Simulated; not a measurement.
# Fe6Ge6Mg, r2SCAN: a self-consistent calculation at fixed positions

Program: an electronic-structure code (development build), plane waves with its own PAW datasets. The cell is a slab in vacuum. It was generated, and needn't be a real material.

## Input

Lengths are in Å, energies in eV and positions fractional. Keys for the starting density, mixing and convergence are left out.

```yaml
crystal:
  lattice:
    - [5.123093, 0.0, 0.0]
    - [0.126045, -7.923898, 0.0]
    - [0.0, 0.0, 20.08783659]
  atoms:
    - { symbol: Fe, position: [0.868998, 0.715773, 0.53848366] }
    - { symbol: Fe, position: [0.41998, 0.699517, 0.53559577] }
    - { symbol: Fe, position: [0.613555, 0.733391, 0.42773714] }
    - { symbol: Fe, position: [0.604136, 0.239665, 0.42314163] }
    - { symbol: Fe, position: [0.314214, 0.217119, 0.53812384] }
    - { symbol: Fe, position: [0.843305, 0.233129, 0.54218426] }
    - { symbol: Ge, position: [0.599821, 0.984248, 0.50189877] }
    - { symbol: Ge, position: [0.117479, 0.938876, 0.56963398] }
    - { symbol: Mg, position: [0.146688, 0.011834, 0.43349199] }
    - { symbol: Ge, position: [0.115188, 0.671025, 0.43608054] }
    - { symbol: Ge, position: [0.086863, 0.334099, 0.44239374] }
    - { symbol: Ge, position: [0.658352, 0.461705, 0.49916597] }
    - { symbol: Ge, position: [0.091546, 0.478001, 0.57685837] }
kpoints:
  mp_grid: { grid: [4, 3, 1], shift: [0.0, 0.5, 0.0] }
magnetization:
  spin_polarized: false
scf:
  occupations: { method: fermi_dirac }
  lower_state_search: "off"
hamiltonian:
  pseudopotentials: { kind: paw }
  xc: r2scan
efield:
  axis: 3
  dipole_correction: true
  amplitude: 0.123
basis:
  ecutwfc: 500
```

## Result

- Free energy: -54645.5421 eV per cell, -4203.5032 eV per atom (its zero depends on the PAW datasets)
- Energy extrapolated to zero smearing: -54645.2119 eV per cell
- Valence electrons: 190
- k-points at the start of the run: 7
- Spin: not polarised

Electrons near each atom are the smooth valence density's integral over a sphere (radii in Å: Fe 1.40, Ge 1.40, Mg 1.40). The spheres may overlap, only waves up to 11 Å⁻¹ are summed, and the values aren't ionic charges.

| Atom | Electrons |
|---|---|
| Fe 1 | 16.12 |
| Fe 2 | 15.94 |
| Fe 3 | 15.55 |
| Fe 4 | 15.46 |
| Fe 5 | 15.82 |
| Fe 6 | 15.96 |
| Ge 7 | 13.15 |
| Ge 8 | 12.98 |
| Mg 9 | 8.95 |
| Ge 10 | 13.00 |
| Ge 11 | 13.07 |
| Ge 12 | 13.43 |
| Ge 13 | 13.03 |

Long-wave Fourier components of the smooth valence density, as the integral over the cell of the density times exp(-iG·r), in electrons:

| h k l | d, Å | Re | Im |
|---|---|---|---|
| 0 0 1 | 20.088 | -177 | -1.03 |
| 0 0 2 | 10.044 | 142 | 0.21 |
| 0 1 0 | 7.924 | -7.95 | 0.03 |
| 0 1 1 | 7.371 | 6.59 | -0.04 |
| 0 1 -1 | 7.371 | 8.01 | 0.01 |
| 0 0 3 | 6.696 | -93.1 | 3.55 |
| 0 1 2 | 6.221 | -4.35 | -0.33 |
| 0 1 -2 | 6.221 | -6.75 | 0.20 |
| 1 0 0 | 5.122 | 4.93 | 1.57 |
| 0 1 3 | 5.114 | 1.83 | 1.21 |
| 0 1 -3 | 5.114 | 4.54 | -0.76 |
| 0 0 4 | 5.022 | 41.4 | -10.3 |
| 1 0 1 | 4.964 | 1.95 | 6.41 |
| 1 0 -1 | 4.964 | -8.53 | -11.7 |

This state isn't known to be the ground state. Spin polarisation was switched off, and a magnetic state may lie much lower.
